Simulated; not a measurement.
# NiSi2Ag2, RPBE: a self-consistent calculation at fixed positions

Program: an electronic-structure code (development build), plane waves with its own PAW datasets. The cell is a known structure type with other elements put in, then strained and with its atoms displaced. It was generated, and needn't be a real material.

## Input

Lengths are in Å, energies in eV and positions fractional. Keys for the starting density, mixing and convergence are left out.

```yaml
crystal:
  lattice:
    - [-0.025686, 3.913571, -0.03964]
    - [3.903951, -0.025686, 0.010303]
    - [1.925757, 1.995402, -5.012573]
  atoms:
    - { symbol: Ni, position: [0.961446, 0.993855, 0.01697] }
    - { symbol: Si, position: [0.445818, 0.41449, 0.153113] }
    - { symbol: Si, position: [0.63937, 0.612016, 0.758909] }
    - { symbol: Ag, position: [0.786615, 0.231786, 0.507403] }
    - { symbol: Ag, position: [0.23494, 0.710071, 0.54323] }
kpoints:
  mp_grid: { grid: [5, 5, 4], shift: [0.0, 0.0, 0.0] }
magnetization:
  spin_polarized: false
scf:
  occupations: { method: methfessel_paxton, width: 0.0484 }
  lower_state_search: "off"
hamiltonian:
  pseudopotentials: { kind: paw }
  xc: rpbe
basis:
  ecutwfc: 420
```

## Result

- Free energy: -22315.3304 eV per cell, -4463.0661 eV per atom (its zero depends on the PAW datasets)
- Energy extrapolated to zero smearing: -22315.3302 eV per cell
- Valence electrons: 64
- k-points at the start of the run: 51
- Spin: not polarised

Electrons near each atom are the smooth valence density's integral over a sphere (radii in Å: Ni 1.38, Si 1.40, Ag 1.40). The spheres may overlap, only waves up to 11 Å⁻¹ are summed, and the values aren't ionic charges.

| Atom | Electrons |
|---|---|
| Ni 1 | 17.16 |
| Si 2 | 3.66 |
| Si 3 | 4.51 |
| Ag 4 | 18.49 |
| Ag 5 | 18.55 |

Long-wave Fourier components of the smooth valence density, as its integral over the cell times exp(-iG·r), in electrons:

| h k l | d, Å | Re | Im |
|---|---|---|---|
| 0 0 1 | 4.997 | -14.0 | 3.88 |
| 1 0 1 | 3.669 | 10.5 | 2.30 |
| 0 1 0 | 3.642 | 10.1 | 0.46 |
| 0 1 1 | 3.630 | 10.7 | -1.59 |
| 1 0 0 | 3.619 | 16.2 | 4.01 |
| 1 -1 0 | 2.782 | -8.37 | 8.23 |
| 1 1 1 | 2.746 | -8.83 | 3.18 |
| 1 0 2 | 2.562 | 11.5 | 0.94 |
| 0 1 -1 | 2.541 | 16.2 | 3.10 |
| 0 1 2 | 2.528 | 15.8 | -2.59 |
| 1 0 -1 | 2.511 | 5.87 | 3.66 |
| 0 0 2 | 2.498 | 31.4 | -9.62 |
| 1 -1 1 | 2.450 | 31.9 | -7.15 |
| 1 1 2 | 2.417 | 32.8 | -3.28 |

This state isn't known to be the ground state.
